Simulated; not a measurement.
# Pb4Te4Pd6, PBE: a self-consistent calculation at fixed positions

Program: an electronic-structure code (development build), plane waves with its own PAW datasets. The cell is strained, with displaced atoms. It was generated, and needn't be a real material.

## Input

Lengths are in Å, energies in eV and positions fractional. Keys for the starting density, mixing and convergence are left out.

```yaml
crystal:
  lattice:
    - [8.64372, -0.005035, -0.001413]
    - [-0.003477, 5.976063, 1.0e-06]
    - [-0.001038, 1.0e-06, 6.353732]
  atoms:
    - { symbol: Pb, position: [0.244328, 0.764908, 0.837894] }
    - { symbol: Pb, position: [0.755677, 0.227659, 0.179272] }
    - { symbol: Pb, position: [0.248253, 0.246136, 0.284324] }
    - { symbol: Pb, position: [0.794189, 0.783983, 0.774064] }
    - { symbol: Te, position: [0.952632, 0.271417, 0.658296] }
    - { symbol: Te, position: [0.54955, 0.243326, 0.686706] }
    - { symbol: Te, position: [0.448831, 0.723435, 0.329215] }
    - { symbol: Te, position: [0.051255, 0.781655, 0.323905] }
    - { symbol: Pd, position: [0.242565, 0.269568, 0.784663] }
    - { symbol: Pd, position: [0.738933, 0.758063, 0.171154] }
    - { symbol: Pd, position: [0.990349, 0.019722, 0.011783] }
    - { symbol: Pd, position: [0.501913, 0.471226, 0.00489] }
    - { symbol: Pd, position: [0.507315, 0.018729, 0.979854] }
    - { symbol: Pd, position: [0.955972, 0.471907, 0.019455] }
kpoints:
  mp_grid: { grid: [2, 3, 3], shift: [0.0, 0.5, 0.0] }
magnetization:
  spin_polarized: false
scf:
  occupations: { method: fermi_dirac }
  lower_state_search: "off"
hamiltonian:
  pseudopotentials: { kind: paw }
  xc: pbe
basis:
  ecutwfc: 420
```

## Result

- Free energy: -117385.1314 eV per cell, -8384.6522 eV per atom (its zero depends on the PAW datasets)
- Energy extrapolated to zero smearing: -117385.0501 eV per cell
- Valence electrons: 228
- k-points at the start of the run: 10
- Spin: not polarised

Electrons near each atom are the smooth valence density's integral over a sphere (radii in Å: Pb 1.40, Te 1.40, Pd 1.40). The spheres may overlap, only waves up to 11 Å⁻¹ are summed, and the values aren't ionic charges.

| Atom | Electrons |
|---|---|
| Pb 1 | 11.94 |
| Pb 2 | 12.19 |
| Pb 3 | 11.89 |
| Pb 4 | 12.09 |
| Te 5 | 14.17 |
| Te 6 | 14.34 |
| Te 7 | 14.11 |
| Te 8 | 14.14 |
| Pd 9 | 17.27 |
| Pd 10 | 17.41 |
| Pd 11 | 17.60 |
| Pd 12 | 17.47 |
| Pd 13 | 17.54 |
| Pd 14 | 17.52 |

Long-wave Fourier components of the smooth valence density, as its integral over the cell times exp(-iG·r), in electrons:

| h k l | d, Å | Re | Im |
|---|---|---|---|
| 1 0 0 | 8.644 | 3.52 | 5.71 |
| 0 0 1 | 6.354 | 60.4 | -0.69 |
| 0 1 0 | 5.976 | 3.71 | -9.95 |
| 1 0 -1 | 5.120 | -14.7 | 14.1 |
| 1 0 1 | 5.119 | 11.2 | 11.9 |
| 1 -1 0 | 4.918 | 16.5 | 0.89 |
| 1 1 0 | 4.913 | -9.83 | 2.97 |
| 0 1 1 | 4.353 | 33.7 | 0.59 |
| 0 1 -1 | 4.353 | -29.6 | -0.76 |
| 2 0 0 | 4.322 | 27.3 | 9.08 |
| 1 -1 -1 | 3.890 | 2.24 | 1.49 |
| 1 -1 1 | 3.889 | 8.54 | -7.47 |
| 1 1 -1 | 3.887 | 0.66 | 8.78 |
| 1 1 1 | 3.886 | -11.9 | -6.99 |

This state isn't known to be the ground state.
